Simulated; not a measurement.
# Li2O3Pr, PBE: a self-consistent calculation at fixed positions

Program: an electronic-structure code (development build), plane waves with its own PAW datasets. The cell matches entry 1530982 of the Crystallography Open Database, at 1.044 times its volume per atom.

## Input

Lengths are in Å, energies in eV and positions fractional. Keys for the starting density, mixing and convergence are left out.

```yaml
crystal:
  lattice:
    - [0.0, 4.5178, 0.0]
    - [4.856508, -2.2589, 0.0]
    - [0.0, 0.0, -3.54525]
  atoms:
    - { symbol: Li, position: [0.6595, 0.319, 0.5] }
    - { symbol: Li, position: [0.3405, 0.681, 0.5] }
    - { symbol: O, position: [0.5, 0.0, 0.0] }
    - { symbol: O, position: [0.8569, 0.7138, 0.5] }
    - { symbol: O, position: [0.1431, 0.2862, 0.5] }
    - { symbol: Pr, position: [0.0, 0.0, 0.0] }
kpoints:
  mp_grid: { grid: [5, 4, 5], shift: [0.5, 0.0, 0.0] }
magnetization:
  spin_polarized: false
scf:
  occupations: { method: fermi_dirac }
  lower_state_search: "off"
hamiltonian:
  pseudopotentials: { kind: paw }
  xc: pbe
basis:
  ecutwfc: 420
```

## Result

- Free energy: -9053.9642 eV per cell, -1508.9940 eV per atom (its zero depends on the PAW datasets)
- Energy extrapolated to zero smearing: -9053.8205 eV per cell
- Valence electrons: 37
- k-points at the start of the run: 33
- Spin: not polarised

Electrons near each atom are the smooth valence density's integral over a sphere (radii in Å: Li 1.40, O 0.95, Pr 1.40). The spheres may overlap, only waves up to 11 Å⁻¹ are summed, and the values aren't ionic charges.

| Atom | Electrons |
|---|---|
| Li 1 | 3.04 |
| Li 2 | 3.04 |
| O 3 | 5.63 |
| O 4 | 5.66 |
| O 5 | 5.66 |
| Pr 6 | 10.68 |

Long-wave Fourier components of the smooth valence density, as its integral over the cell times exp(-iG·r), in electrons:

| h k l | d, Å | Re | Im |
|---|---|---|---|
| 0 1 0 | 4.856 | 10.1 | 0.00 |
| 1 0 0 | 4.096 | 6.89 | 0.00 |
| 1 -1 0 | 4.096 | 6.89 | 0.00 |
| 0 0 1 | 3.545 | -2.28 | 0.00 |
| 0 1 1 | 2.864 | 13.2 | 0.00 |
| 0 1 -1 | 2.864 | 13.2 | 0.00 |
| 1 0 1 | 2.681 | -2.83 | 0.00 |
| 1 0 -1 | 2.681 | -2.83 | 0.00 |
| 1 -1 1 | 2.681 | -2.83 | 0.00 |
| 1 -1 -1 | 2.681 | -2.83 | 0.00 |
| 1 1 0 | 2.632 | -3.57 | 0.00 |
| 1 -2 0 | 2.632 | -3.57 | 0.00 |
| 0 2 0 | 2.428 | -1.29 | 0.00 |
| 2 -1 0 | 2.259 | 17.1 | 0.00 |

This state isn't known to be the ground state.
